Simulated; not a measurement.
# Si3O6, a composed functional: a self-consistent calculation at fixed positions

Program: an electronic-structure code (development build), plane waves with its own PAW datasets. The cell matches entry 7103014 of the Crystallography Open Database, at 1.045 times its volume per atom.

## Input

Lengths are in Å, energies in eV and positions fractional. Keys for the starting density, mixing and convergence are left out.

```yaml
crystal:
  lattice:
    - [4.98429299, 0.0, 0.0]
    - [-2.4921465, 4.31652052, 0.0]
    - [0.0, 0.0, 5.48388933]
  atoms:
    - { symbol: Si, position: [0.4697, 0.0, 0.16667] }
    - { symbol: Si, position: [0.0, 0.4697, 0.83334] }
    - { symbol: Si, position: [0.5303, 0.5303, 0.5] }
    - { symbol: O, position: [0.4133, 0.2672, 0.2855] }
    - { symbol: O, position: [0.7328, 0.1461, 0.95217] }
    - { symbol: O, position: [0.8539, 0.5867, 0.61883] }
    - { symbol: O, position: [0.2672, 0.4133, 0.7145] }
    - { symbol: O, position: [0.1461, 0.7328, 0.04783] }
    - { symbol: O, position: [0.5867, 0.8539, 0.38117] }
kpoints:
  mp_grid: { grid: [4, 4, 4], shift: [0.0, 0.0, 0.5] }
magnetization:
  spin_polarized: false
scf:
  occupations: { method: fermi_dirac, width: 0.0163 }
  lower_state_search: "off"
hamiltonian:
  pseudopotentials: { kind: paw }
  xc: { exchange: r2scan, correlation: pbe }
basis:
  ecutwfc: 500
```

## Result

- Free energy: -5340.7413 eV per cell, -593.4157 eV per atom (its zero depends on the PAW datasets)
- Energy extrapolated to zero smearing: -5340.7413 eV per cell
- Valence electrons: 48
- k-points at the start of the run: 10
- Spin: not polarised

Electrons near each atom are the smooth valence density's integral over a sphere (radii in Å: Si 1.40, O 0.95). The spheres may overlap, only waves up to 11 Å⁻¹ are summed, and the values aren't ionic charges.

| Atom | Electrons |
|---|---|
| Si 1 | 7.01 |
| Si 2 | 7.01 |
| Si 3 | 7.02 |
| O 4 | 6.01 |
| O 5 | 6.01 |
| O 6 | 6.01 |
| O 7 | 6.01 |
| O 8 | 6.01 |
| O 9 | 6.01 |

Long-wave Fourier components of the smooth valence density, as its integral over the cell times exp(-iG·r), in electrons:

| h k l | d, Å | Re | Im |
|---|---|---|---|
| 0 1 0 | 4.316 | -5.48 | 0.00 |
| 1 0 0 | 4.316 | -5.48 | 0.00 |
| 1 -1 0 | 4.316 | -5.48 | 0.00 |
| 0 1 1 | 3.392 | 6.82 | -11.8 |
| 0 1 -1 | 3.392 | 3.98 | 6.90 |
| 1 0 1 | 3.392 | 3.98 | 6.90 |
| 1 0 -1 | 3.392 | 6.82 | -11.8 |
| 1 -1 1 | 3.392 | -13.6 | 0.00 |
| 1 -1 -1 | 3.392 | -7.96 | 0.00 |
| 1 1 0 | 2.492 | -5.30 | 9.50 |
| 1 -2 0 | 2.492 | -5.30 | 9.50 |
| 2 -1 0 | 2.492 | -5.30 | -9.50 |
| 1 0 2 | 2.314 | 0.91 | -1.58 |
| 1 0 -2 | 2.314 | 7.94 | 13.8 |

This state isn't known to be the ground state.
